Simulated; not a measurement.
# La2O2I2, revPBE0: a self-consistent calculation at fixed positions

Program: an electronic-structure code (development build), plane waves with its own PAW datasets. The cell matches entry 9009171 of the Crystallography Open Database, at 1.037 times its volume per atom.

## Input

Lengths are in Å, energies in eV and positions fractional. Keys for the starting density, mixing and convergence are left out.

```yaml
crystal:
  lattice:
    - [4.194033, 0.0, 0.0]
    - [0.0, 4.194033, 0.0]
    - [0.0, 0.0, 9.236184]
  atoms:
    - { symbol: La, position: [0.0, 0.5, 0.135] }
    - { symbol: La, position: [0.5, 0.0, 0.865] }
    - { symbol: O, position: [0.0, 0.0, 0.0] }
    - { symbol: O, position: [0.5, 0.5, 0.0] }
    - { symbol: I, position: [0.0, 0.5, 0.66] }
    - { symbol: I, position: [0.5, 0.0, 0.34] }
kpoints:
  mp_grid: { grid: [3, 3, 1], shift: [0, 0, 0] }
magnetization:
  spin_polarized: false
scf:
  occupations: { method: fermi_dirac }
hamiltonian:
  pseudopotentials: { kind: paw }
  xc: revpbe0
basis:
  ecutwfc: 420
```

## Result

The hybrid ran on the mesh above. Its free energy and density were then corrected to a 4×4×2 mesh, by adding the change that a revPBE run showed between the two meshes.

- Free energy: -28709.1745 eV per cell, -4784.8624 eV per atom (its zero depends on the PAW datasets)
- Valence electrons: 68
- k-points at the start of the run: 3
- Spin: not polarised

Electrons near each atom are the smooth valence density's integral over a sphere (radii in Å: La 1.40, O 0.95, I 1.40). The spheres may overlap, only waves up to 11 Å⁻¹ are summed, and the values aren't ionic charges.

| Atom | Electrons |
|---|---|
| La 1 | 8.11 |
| La 2 | 8.11 |
| O 3 | 5.71 |
| O 4 | 5.71 |
| I 5 | 15.14 |
| I 6 | 15.14 |

Long-wave Fourier components of the smooth valence density, as its integral over the cell times exp(-iG·r), in electrons:

| h k l | d, Å | Re | Im |
|---|---|---|---|
| 0 0 1 | 9.236 | 7.37 | 0.00 |
| 0 0 2 | 4.618 | -2.03 | 0.00 |
| 0 1 1 | 3.819 | 0.00 | -12.2 |
| 0 1 -1 | 3.819 | 0.00 | 12.2 |
| 1 0 1 | 3.819 | 0.00 | 12.2 |
| 1 0 -1 | 3.819 | 0.00 | -12.2 |
| 0 1 2 | 3.105 | 0.00 | 27.3 |
| 0 1 -2 | 3.105 | 0.00 | -27.3 |
| 1 0 2 | 3.105 | 0.00 | -27.3 |
| 1 0 -2 | 3.105 | 0.00 | 27.3 |
| 0 0 3 | 3.079 | 22.9 | 0.00 |
| 1 1 0 | 2.966 | -18.6 | 0.00 |
| 1 -1 0 | 2.966 | -18.6 | 0.00 |
| 1 1 1 | 2.824 | 14.3 | 0.00 |

This state isn't known to be the ground state.
